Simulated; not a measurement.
# RbLi3, a composed functional: a self-consistent calculation at fixed positions

Program: an electronic-structure code (development build), plane waves with its own PAW datasets. The cell is a known structure type with other elements put in, then strained and with its atoms displaced. It was generated, and needn't be a real material.

## Input

Lengths are in Å, energies in eV and positions fractional. Keys for the starting density, mixing and convergence are left out.

```yaml
crystal:
  lattice:
    - [0.009385, 3.53476, 3.568071]
    - [3.564218, 0.012147, 3.565309]
    - [3.554152, 3.521931, 0.022213]
  atoms:
    - { symbol: Rb, position: [0.012202, 0.000412, 0.999831] }
    - { symbol: Li, position: [0.240631, 0.222604, 0.246409] }
    - { symbol: Li, position: [0.730242, 0.759481, 0.732785] }
    - { symbol: Li, position: [0.550514, 0.501008, 0.483797] }
kpoints:
  mp_grid: { grid: [5, 5, 5], shift: [0.0, 0.5, 0.0] }
magnetization:
  spin_polarized: false
scf:
  occupations: { method: fermi_dirac }
  lower_state_search: "off"
hamiltonian:
  pseudopotentials: { kind: paw }
  xc:
    exchange: { pbe: { weight: 1.0, kappa: 1.164, mu: 0.1902 } }
    correlation: { pbe: { weight: 1.0, beta: 0.0606 } }
basis:
  ecutwfc: 420
```

## Result

- Free energy: -3867.0301 eV per cell, -966.7575 eV per atom (its zero depends on the PAW datasets)
- Energy extrapolated to zero smearing: -3866.9842 eV per cell
- Valence electrons: 18
- k-points at the start of the run: 63
- Spin: not polarised

Electrons near each atom are the smooth valence density's integral over a sphere (radii in Å: Rb 1.40, Li 1.40). The spheres may overlap, only waves up to 11 Å⁻¹ are summed, and the values aren't ionic charges.

| Atom | Electrons |
|---|---|
| Rb 1 | 7.55 |
| Li 2 | 2.54 |
| Li 3 | 2.54 |
| Li 4 | 2.59 |

Long-wave Fourier components of the smooth valence density, as its integral over the cell times exp(-iG·r), in electrons:

| h k l | d, Å | Re | Im |
|---|---|---|---|
| 1 1 1 | 4.109 | 3.31 | 0.03 |
| 1 0 0 | 4.095 | 3.39 | 0.24 |
| 0 1 0 | 4.090 | 3.94 | 0.03 |
| 0 0 1 | 4.075 | 3.25 | -0.22 |
| 1 1 0 | 3.555 | 2.99 | -1.60 |
| 0 1 1 | 3.554 | 3.08 | -0.28 |
| 1 0 1 | 3.522 | 3.03 | -1.39 |
| 1 2 1 | 2.521 | 7.90 | 0.22 |
| 2 1 1 | 2.511 | 7.66 | -0.38 |
| 1 0 -1 | 2.507 | 7.93 | -0.83 |
| 1 -1 0 | 2.502 | 7.93 | -0.62 |
| 1 1 2 | 2.502 | 7.92 | 0.44 |
| 0 1 -1 | 2.494 | 7.98 | -0.22 |
| 2 2 1 | 2.150 | 1.32 | 0.56 |

This state isn't known to be the ground state.
